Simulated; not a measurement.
# Mn4As4Zn2, a composed functional: a self-consistent calculation at fixed positions

Program: an electronic-structure code (development build), plane waves with its own PAW datasets. The cell is strained, with displaced atoms. It was generated, and needn't be a real material.

## Input

Lengths are in Å, energies in eV and positions fractional. Keys for the starting density, mixing and convergence are left out.

```yaml
crystal:
  lattice:
    - [6.269377, 3.540917, -0.071016]
    - [-2.100444, 3.559366, -0.033928]
    - [4.155178, -0.089203, 6.626292]
  atoms:
    - { symbol: Mn, position: [0.467543, 0.220729, 0.397654] }
    - { symbol: Mn, position: [0.970806, 0.71521, 0.396902] }
    - { symbol: Mn, position: [0.018905, 0.299208, 0.598961] }
    - { symbol: Mn, position: [0.503755, 0.857937, 0.644336] }
    - { symbol: As, position: [0.271145, 0.359902, 0.728352] }
    - { symbol: As, position: [0.788748, 0.896939, 0.756375] }
    - { symbol: As, position: [0.187052, 0.159462, 0.290539] }
    - { symbol: As, position: [0.729939, 0.56899, 0.190114] }
    - { symbol: Zn, position: [0.992465, 0.045362, 0.033985] }
    - { symbol: Zn, position: [0.509356, 0.509941, 0.013548] }
kpoints:
  mp_grid: { grid: [3, 5, 3], shift: [0.0, 0.5, 0.0] }
magnetization:
  spin_polarized: false
scf:
  occupations: { method: gaussian, width: 0.0241 }
  lower_state_search: "off"
hamiltonian:
  pseudopotentials: { kind: paw }
  xc: { exchange: r2scan, correlation: pbe }
basis:
  ecutwfc: 500
```

## Result

- Free energy: -41711.6715 eV per cell, -4171.1671 eV per atom (its zero depends on the PAW datasets)
- Energy extrapolated to zero smearing: -41711.6688 eV per cell
- Valence electrons: 144
- k-points at the start of the run: 23
- Spin: not polarised

Electrons near each atom are the smooth valence density's integral over a sphere (radii in Å: Mn 1.40, As 1.40, Zn 1.40). The spheres may overlap, only waves up to 11 Å⁻¹ are summed, and the values aren't ionic charges.

| Atom | Electrons |
|---|---|
| Mn 1 | 14.43 |
| Mn 2 | 14.42 |
| Mn 3 | 14.87 |
| Mn 4 | 14.18 |
| As 5 | 14.33 |
| As 6 | 14.19 |
| As 7 | 14.57 |
| As 8 | 14.08 |
| Zn 9 | 10.91 |
| Zn 10 | 10.88 |

Long-wave Fourier components of the smooth valence density, as its integral over the cell times exp(-iG·r), in electrons:

| h k l | d, Å | Re | Im |
|---|---|---|---|
| 0 0 1 | 6.643 | -19.8 | 0.34 |
| 1 0 0 | 6.383 | 4.98 | 0.19 |
| 1 0 1 | 6.277 | -3.14 | 6.64 |
| 0 1 -1 | 3.964 | -1.70 | -1.23 |
| 0 1 0 | 3.927 | 0.68 | -11.2 |
| 1 0 -1 | 3.806 | -4.87 | 16.5 |
| 1 0 2 | 3.739 | 10.1 | 3.02 |
| 1 -1 1 | 3.614 | -28.3 | -4.39 |
| 2 0 1 | 3.599 | -27.2 | -6.68 |
| 1 1 0 | 3.554 | -24.5 | -2.66 |
| 0 0 2 | 3.322 | -14.2 | -9.29 |
| 2 0 0 | 3.191 | 21.5 | 2.48 |
| 1 -1 2 | 3.180 | 23.0 | -3.08 |
| 1 -1 0 | 3.168 | 40.9 | 1.87 |

This state isn't known to be the ground state.
